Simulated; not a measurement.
# Ga4S6, PBE: a self-consistent calculation at fixed positions

Program: an electronic-structure code (development build), plane waves with its own PAW datasets. The cell is a known structure type with other elements put in, at an estimated volume. It was generated, and needn't be a real material.

## Input

Lengths are in Å, energies in eV and positions fractional. Keys for the starting density, mixing and convergence are left out.

```yaml
crystal:
  lattice:
    - [0.0, 3.565936, 0.0]
    - [7.170384, -1.782968, 0.0]
    - [1.627326, 0.0, -6.610338]
  atoms:
    - { symbol: Ga, position: [0.0905, 0.181, 0.2054] }
    - { symbol: Ga, position: [0.9095, 0.819, 0.7946] }
    - { symbol: Ga, position: [0.65866, 0.31732, 0.68598] }
    - { symbol: Ga, position: [0.34134, 0.68268, 0.31402] }
    - { symbol: S, position: [0.1645, 0.329, 0.8902] }
    - { symbol: S, position: [0.8355, 0.671, 0.1098] }
    - { symbol: S, position: [0.1733, 0.3466, 0.4368] }
    - { symbol: S, position: [0.8267, 0.6534, 0.5632] }
    - { symbol: S, position: [0.4959, 0.9918, 0.7434] }
    - { symbol: S, position: [0.5041, 0.0082, 0.2566] }
kpoints:
  mp_grid: { grid: [5, 3, 3], shift: [0.5, 0.5, 0.5] }
magnetization:
  spin_polarized: false
scf:
  occupations: { method: cold, width: 0.0446 }
  lower_state_search: "off"
hamiltonian:
  pseudopotentials: { kind: paw }
  xc: pbe
total_charge: -1
basis:
  ecutwfc: 420
```

## Result

- Free energy: -20537.3099 eV per cell, -2053.7310 eV per atom (its zero depends on the PAW datasets)
- Energy extrapolated to zero smearing: -20537.3095 eV per cell
- Valence electrons: 89
- k-points at the start of the run: 23
- Spin: not polarised

Electrons near each atom are the smooth valence density's integral over a sphere (radii in Å: Ga 1.40, S 1.32). The spheres may overlap, only waves up to 11 Å⁻¹ are summed, and the values aren't ionic charges.

| Atom | Electrons |
|---|---|
| Ga 1 | 12.89 |
| Ga 2 | 12.89 |
| Ga 3 | 12.63 |
| Ga 4 | 12.63 |
| S 5 | 5.66 |
| S 6 | 5.66 |
| S 7 | 5.66 |
| S 8 | 5.66 |
| S 9 | 5.73 |
| S 10 | 5.73 |

Long-wave Fourier components of the smooth valence density, as its integral over the cell times exp(-iG·r), in electrons:

| h k l | d, Å | Re | Im |
|---|---|---|---|
| 0 1 0 | 6.963 | -0.26 | 0.00 |
| 0 0 1 | 6.610 | -4.62 | 0.00 |
| 0 1 1 | 5.494 | 8.44 | 0.00 |
| 0 1 -1 | 4.307 | 5.91 | 0.00 |
| 0 2 0 | 3.481 | -24.7 | 0.00 |
| 1 0 0 | 3.454 | 5.52 | 0.00 |
| 1 -1 0 | 3.454 | 5.52 | 0.00 |
| 0 2 1 | 3.438 | -28.5 | 0.00 |
| 0 1 2 | 3.308 | -23.0 | 0.00 |
| 0 0 2 | 3.305 | -29.7 | 0.00 |
| 1 0 1 | 3.139 | -14.2 | 0.00 |
| 1 -1 -1 | 3.139 | -14.2 | 0.00 |
| 1 0 -1 | 2.990 | 30.2 | 0.00 |
| 1 -1 1 | 2.990 | 30.2 | 0.00 |

This state isn't known to be the ground state.
